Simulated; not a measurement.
# Ag2Mg4Pr2, r2SCAN: a self-consistent calculation at fixed positions

Program: an electronic-structure code (development build), plane waves with its own PAW datasets. The cell is strained, with displaced atoms. It was generated, and needn't be a real material.

## Input

Lengths are in Å, energies in eV and positions fractional. Keys for the starting density, mixing and convergence are left out.

```yaml
crystal:
  lattice:
    - [-3.50529, 0.007125, 3.663034]
    - [3.611386, 0.007697, 3.769129]
    - [0.000572, 7.31535, 0.014822]
  atoms:
    - { symbol: Ag, position: [0.021557, 0.994835, 0.010049] }
    - { symbol: Ag, position: [0.531657, 0.511048, 0.485319] }
    - { symbol: Mg, position: [0.007141, 0.510744, 0.244506] }
    - { symbol: Mg, position: [0.489178, 0.981299, 0.751092] }
    - { symbol: Mg, position: [0.986855, 0.491283, 0.763572] }
    - { symbol: Mg, position: [0.511385, 0.971332, 0.255267] }
    - { symbol: Pr, position: [0.981545, 0.9817, 0.503371] }
    - { symbol: Pr, position: [0.480876, 0.52279, 0.992579] }
kpoints:
  mp_grid: { grid: [4, 4, 3], shift: [0.0, 0.5, 0.0] }
magnetization:
  spin_polarized: false
scf:
  occupations: { method: fermi_dirac }
  lower_state_search: standard
hamiltonian:
  pseudopotentials: { kind: paw }
  xc: r2scan
basis:
  ecutwfc: 500
```

## Result

- Free energy: -36808.0094 eV per cell, -4601.0012 eV per atom (its zero depends on the PAW datasets)
- Energy extrapolated to zero smearing: -36807.6452 eV per cell
- Valence electrons: 104
- k-points at the start of the run: 24
- Spin: not polarised

Electrons near each atom are the smooth valence density's integral over a sphere (radii in Å: Ag 1.40, Mg 1.40, Pr 1.40). The spheres may overlap, only waves up to 11 Å⁻¹ are summed, and the values aren't ionic charges.

| Atom | Electrons |
|---|---|
| Ag 1 | 18.00 |
| Ag 2 | 17.99 |
| Mg 3 | 8.92 |
| Mg 4 | 8.93 |
| Mg 5 | 8.93 |
| Mg 6 | 8.93 |
| Pr 7 | 10.45 |
| Pr 8 | 10.47 |

Long-wave Fourier components of the smooth valence density, as its integral over the cell times exp(-iG·r), in electrons:

| h k l | d, Å | Re | Im |
|---|---|---|---|
| 0 0 1 | 7.315 | 0.90 | -2.01 |
| 0 1 0 | 5.215 | -0.11 | 6.83 |
| 1 0 0 | 5.065 | 0.17 | 1.34 |
| 0 1 1 | 4.252 | 14.9 | -0.06 |
| 0 1 -1 | 4.241 | 11.8 | -0.73 |
| 1 0 1 | 4.170 | 15.6 | -6.78 |
| 1 0 -1 | 4.159 | 15.1 | -7.11 |
| 1 1 0 | 3.715 | 11.8 | -6.30 |
| 0 0 2 | 3.658 | 11.8 | 2.58 |
| 1 -1 0 | 3.557 | 11.2 | -0.50 |
| 1 1 1 | 3.318 | 1.88 | -0.96 |
| 1 1 -1 | 3.307 | -2.04 | 2.05 |
| 1 -1 -1 | 3.199 | -2.07 | 2.82 |
| 1 -1 1 | 3.199 | 0.17 | -0.85 |

This state isn't known to be the ground state.
